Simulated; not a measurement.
# K2S4Cr2, r2SCAN: a self-consistent calculation at fixed positions

Program: an electronic-structure code (development build), plane waves with its own PAW datasets. The cell is a known structure type with other elements put in, at an estimated volume. It was generated, and needn't be a real material.

## Input

Lengths are in Å, energies in eV and positions fractional. Keys for the starting density, mixing and convergence are left out.

```yaml
crystal:
  lattice:
    - [3.36079863, 0.0, 0.0]
    - [-1.68039881, 2.91053838, 0.0]
    - [0.0, 0.0, 16.4563236]
  atoms:
    - { symbol: K, position: [0.0, 0.0, 0.0] }
    - { symbol: K, position: [0.0, 0.0, 0.5] }
    - { symbol: S, position: [0.3333, 0.6667, 0.152] }
    - { symbol: S, position: [0.6666, 0.3333, 0.652] }
    - { symbol: S, position: [0.3333, 0.6667, 0.348] }
    - { symbol: S, position: [0.6667, 0.3334, 0.848] }
    - { symbol: Cr, position: [0.0, 0.0, 0.25] }
    - { symbol: Cr, position: [0.0, 0.0, 0.75] }
kpoints:
  mp_grid: { grid: [6, 6, 2], shift: [0.0, 0.0, 0.5] }
magnetization:
  spin_polarized: true
scf:
  occupations: { method: cold, width: 0.0796 }
hamiltonian:
  pseudopotentials: { kind: paw }
  xc: r2scan
basis:
  ecutwfc: 500
```

## Result

- Free energy: -13480.1071 eV per cell, -1685.0134 eV per atom (its zero depends on the PAW datasets)
- Energy extrapolated to zero smearing: -13480.1058 eV per cell
- Valence electrons: 70
- k-points at the start of the run: 21
- Spin: collinear
- Total spin moment of the cell: about 6.0 μB

Electrons near each atom are the smooth valence density's integral over a sphere (radii in Å: K 1.40, S 1.32, Cr 1.40). The spheres may overlap, only waves up to 11 Å⁻¹ are summed, and the values aren't ionic charges. The spin moments are the program's own, from other spheres that don't overlap.

| Atom | Electrons | Spin moment, μB |
|---|---|---|
| K 1 | 7.89 | 0.01 |
| K 2 | 7.89 | 0.01 |
| S 3 | 5.35 | -0.17 |
| S 4 | 5.35 | -0.17 |
| S 5 | 5.35 | -0.17 |
| S 6 | 5.35 | -0.17 |
| Cr 7 | 13.09 | 3.04 |
| Cr 8 | 13.09 | 3.04 |

Long-wave Fourier components of the smooth valence density, as the integral over the cell of the density times exp(-iG·r), in electrons:

| h k l | d, Å | Re | Im |
|---|---|---|---|
| 0 0 2 | 8.228 | -17.4 | 0.00 |
| 0 0 4 | 4.114 | 21.8 | 0.00 |
| 0 1 0 | 2.910 | 23.1 | 0.00 |
| 1 0 0 | 2.910 | 23.1 | 0.00 |
| 1 -1 0 | 2.910 | 23.1 | 0.00 |
| 0 1 1 | 2.866 | 6.94 | 0.00 |
| 0 1 -1 | 2.866 | -6.94 | 0.00 |
| 1 0 1 | 2.866 | -6.94 | 0.00 |
| 1 0 -1 | 2.866 | 6.94 | 0.00 |
| 1 -1 1 | 2.866 | 6.94 | 0.00 |
| 1 -1 -1 | 2.866 | -6.94 | 0.00 |
| 1 0 2 | 2.744 | -6.82 | 0.00 |
| 1 0 -2 | 2.744 | -6.82 | 0.00 |
| 0 1 2 | 2.744 | -6.82 | 0.00 |

This state isn't known to be the ground state.
